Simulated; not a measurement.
# Pr2Co2SiB, PBE: a self-consistent calculation at fixed positions

Program: an electronic-structure code (development build), plane waves with its own PAW datasets. The cell is a known structure type with other elements put in, then strained and with its atoms displaced. It was generated, and needn't be a real material.

## Input

Lengths are in Å, energies in eV and positions fractional. Keys for the starting density, mixing and convergence are left out.

```yaml
crystal:
  lattice:
    - [-1.980847, 3.040606, 4.448732]
    - [3.982481, -0.005651, 0.013095]
    - [1.972226, 3.018108, -4.437288]
  atoms:
    - { symbol: Pr, position: [0.298775, 0.812683, 0.685534] }
    - { symbol: Pr, position: [0.687802, 0.194735, 0.303482] }
    - { symbol: Co, position: [0.801448, 0.499326, 0.793373] }
    - { symbol: Co, position: [0.200991, 0.49749, 0.198238] }
    - { symbol: Si, position: [0.004616, 0.99575, 0.998746] }
    - { symbol: B, position: [0.503011, 0.498107, 0.503338] }
kpoints:
  mp_grid: { grid: [4, 5, 4], shift: [0.5, 0.0, 0.0] }
magnetization:
  spin_polarized: false
scf:
  occupations: { method: fermi_dirac }
  lower_state_search: "off"
hamiltonian:
  pseudopotentials: { kind: paw }
  xc: pbe
basis:
  ecutwfc: 420
```

## Result

- Free energy: -24914.7688 eV per cell, -4152.4615 eV per atom (its zero depends on the PAW datasets)
- Energy extrapolated to zero smearing: -24914.3171 eV per cell
- Valence electrons: 67
- k-points at the start of the run: 40
- Spin: not polarised

Electrons near each atom are the smooth valence density's integral over a sphere (radii in Å: Pr 1.40, Co 1.39, Si 1.40, B 1.15). The spheres may overlap, only waves up to 11 Å⁻¹ are summed, and the values aren't ionic charges.

| Atom | Electrons |
|---|---|
| Pr 1 | 10.47 |
| Pr 2 | 10.47 |
| Co 3 | 17.23 |
| Co 4 | 17.19 |
| Si 5 | 3.54 |
| B 6 | 3.35 |

Long-wave Fourier components of the smooth valence density, as its integral over the cell times exp(-iG·r), in electrons:

| h k l | d, Å | Re | Im |
|---|---|---|---|
| 1 0 0 | 5.017 | 3.29 | -0.38 |
| 0 0 1 | 4.999 | 2.42 | 0.07 |
| 1 0 -1 | 4.449 | 21.2 | -1.19 |
| 0 1 0 | 3.644 | -22.6 | -0.37 |
| 1 -1 -1 | 3.626 | -22.8 | 1.28 |
| 1 -1 0 | 3.332 | -17.8 | -0.84 |
| 0 1 1 | 3.324 | -17.7 | -0.40 |
| 1 0 1 | 3.029 | -6.87 | 0.39 |
| 1 1 0 | 2.672 | 1.46 | 0.11 |
| 0 1 -1 | 2.672 | 1.96 | -0.22 |
| 2 0 -1 | 2.668 | 15.3 | 0.06 |
| 2 -1 -1 | 2.663 | 1.42 | 0.80 |
| 1 0 -2 | 2.660 | 14.2 | -0.67 |
| 1 -1 -2 | 2.653 | 2.14 | 0.40 |

This state isn't known to be the ground state.
